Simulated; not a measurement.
# TmPd2Si2, r2SCAN: a self-consistent calculation at fixed positions

Program: an electronic-structure code (development build), plane waves with its own PAW datasets. The cell is strained, with displaced atoms. It was generated, and needn't be a real material.

## Input

Lengths are in Å, energies in eV and positions fractional. Keys for the starting density, mixing and convergence are left out.

```yaml
crystal:
  lattice:
    - [-0.065169, 4.342478, -0.075861]
    - [4.220958, -0.065169, -0.034826]
    - [2.119884, 2.230121, -4.975751]
  atoms:
    - { symbol: Tm, position: [0.958635, 0.995634, 0.027942] }
    - { symbol: Pd, position: [0.795838, 0.242754, 0.479032] }
    - { symbol: Pd, position: [0.301043, 0.726987, 0.509733] }
    - { symbol: Si, position: [0.325199, 0.363216, 0.232047] }
    - { symbol: Si, position: [0.618043, 0.639615, 0.720265] }
kpoints:
  mp_grid: { grid: [5, 5, 4], shift: [0.5, 0.5, 0.0] }
magnetization:
  spin_polarized: false
scf:
  occupations: { method: fermi_dirac }
  lower_state_search: standard
hamiltonian:
  pseudopotentials: { kind: paw }
  xc: r2scan
basis:
  ecutwfc: 500
```

## Result

- Free energy: -28174.7117 eV per cell, -5634.9423 eV per atom (its zero depends on the PAW datasets)
- Energy extrapolated to zero smearing: -28174.5301 eV per cell
- Valence electrons: 67
- k-points at the start of the run: 51
- Spin: not polarised

Electrons near each atom are the smooth valence density's integral over a sphere (radii in Å: Tm 1.40, Pd 1.40, Si 1.40). The spheres may overlap, only waves up to 11 Å⁻¹ are summed, and the values aren't ionic charges.

| Atom | Electrons |
|---|---|
| Tm 1 | 20.81 |
| Pd 2 | 17.70 |
| Pd 3 | 17.59 |
| Si 4 | 3.78 |
| Si 5 | 3.83 |

Long-wave Fourier components of the smooth valence density, as its integral over the cell times exp(-iG·r), in electrons:

| h k l | d, Å | Re | Im |
|---|---|---|---|
| 0 0 1 | 4.918 | -11.2 | -4.51 |
| 1 0 1 | 4.024 | 18.2 | -0.30 |
| 1 0 0 | 3.917 | 14.6 | 4.35 |
| 0 1 1 | 3.902 | 13.6 | -3.24 |
| 0 1 0 | 3.853 | 14.0 | 0.37 |
| 1 -1 0 | 3.073 | -4.07 | 13.5 |
| 1 1 1 | 2.979 | -5.32 | 6.50 |
| 1 0 2 | 2.663 | 11.1 | 0.12 |
| 1 -1 1 | 2.621 | 33.5 | -6.53 |
| 0 1 2 | 2.611 | 17.5 | -3.86 |
| 1 1 2 | 2.591 | 34.5 | -3.69 |
| 1 -1 -1 | 2.591 | 31.6 | -3.01 |
| 1 0 -1 | 2.571 | 12.3 | 6.66 |
| 0 1 -1 | 2.567 | 17.8 | 2.91 |

This state isn't known to be the ground state.
